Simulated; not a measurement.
# Pd2Si2Ti, HSE06 with spin-orbit coupling: a self-consistent calculation at fixed positions

Program: an electronic-structure code (development build), plane waves with its own PAW datasets. The cell is a known structure type with other elements put in, then strained and with its atoms displaced. It was generated, and needn't be a real material.

## Input

Lengths are in Å, energies in eV and positions fractional. Keys for the starting density, mixing and convergence are left out.

```yaml
crystal:
  lattice:
    - [-0.001422, 3.938349, 0.035005]
    - [3.873147, -0.001422, 0.000751]
    - [1.934959, 1.926302, -4.641148]
  atoms:
    - { symbol: Pd, position: [0.753701, 0.259191, 0.507814], spin: 1, spin_axis: [0.35934, 0.35774, -0.86191] }
    - { symbol: Pd, position: [0.246401, 0.751205, 0.509165], spin: 1, spin_axis: [0.35934, 0.35774, -0.86191] }
    - { symbol: Si, position: [0.380795, 0.382729, 0.252023] }
    - { symbol: Si, position: [0.633983, 0.63206, 0.7361] }
    - { symbol: Ti, position: [0.011195, 0.988974, 0.998368], spin: 1, spin_axis: [0.35934, 0.35774, -0.86191] }
kpoints:
  mp_grid: { grid: [3, 3, 2], shift: [0, 0, 0] }
magnetization:
  noncollinear: true
  spin_orbit: true
scf:
  occupations: { method: fermi_dirac, width: 0.0107 }
hamiltonian:
  pseudopotentials: { kind: paw_fr }
  xc: hse06
basis:
  ecutwfc: 420
```

## Result

The hybrid ran on the mesh above. Its free energy and density were then corrected to a 5×5×4 mesh, by adding the change that a PBE run showed between the two meshes.

- Free energy: -17722.1808 eV per cell, -3544.4362 eV per atom (its zero depends on the PAW datasets)
- Valence electrons: 56
- k-points at the start of the run: 18
- Spin: spinor wavefunctions
- Total spin moment of the cell: about (0.0, 0.0, 0.0) μB

Electrons near each atom are the smooth valence density's integral over a sphere (radii in Å: Pd 1.40, Si 1.40, Ti 1.40). The spheres may overlap, only waves up to 11 Å⁻¹ are summed, and the values aren't ionic charges. The spin moments are the program's own, under a smooth weight round each atom that overlaps its neighbours', so an atom can show some of a neighbour's spin and they needn't add up to the total.

| Atom | Electrons | Spin moment (x, y, z), μB |
|---|---|---|
| Pd 1 | 18.11 | 0.00, 0.00, 0.00 |
| Pd 2 | 18.11 | 0.00, 0.00, -0.01 |
| Si 3 | 4.18 | 0.00, 0.00, 0.00 |
| Si 4 | 4.49 | 0.00, 0.00, 0.00 |
| Ti 5 | 10.54 | 0.03, 0.03, -0.07 |

Long-wave Fourier components of the smooth valence density, as its integral over the cell times exp(-iG·r), in electrons:

| h k l | d, Å | Re | Im |
|---|---|---|---|
| 0 0 1 | 4.659 | -20.5 | 1.69 |
| 1 0 0 | 3.651 | 6.47 | -0.48 |
| 1 0 1 | 3.604 | 5.43 | -0.45 |
| 0 1 0 | 3.577 | 5.15 | 0.71 |
| 0 1 1 | 3.576 | 6.50 | 0.64 |
| 1 -1 0 | 2.762 | -13.5 | -1.66 |
| 1 1 1 | 2.760 | -13.4 | 1.86 |
| 1 0 -1 | 2.460 | 6.20 | -0.58 |
| 0 1 -1 | 2.423 | 7.11 | 0.31 |
| 0 1 2 | 2.422 | 6.25 | 0.60 |
| 1 0 2 | 2.417 | 6.82 | -0.30 |
| 1 -1 -1 | 2.389 | 24.3 | 0.73 |
| 1 1 0 | 2.388 | 24.5 | -0.63 |
| 1 -1 1 | 2.363 | 24.1 | -1.12 |

This state isn't known to be the ground state.
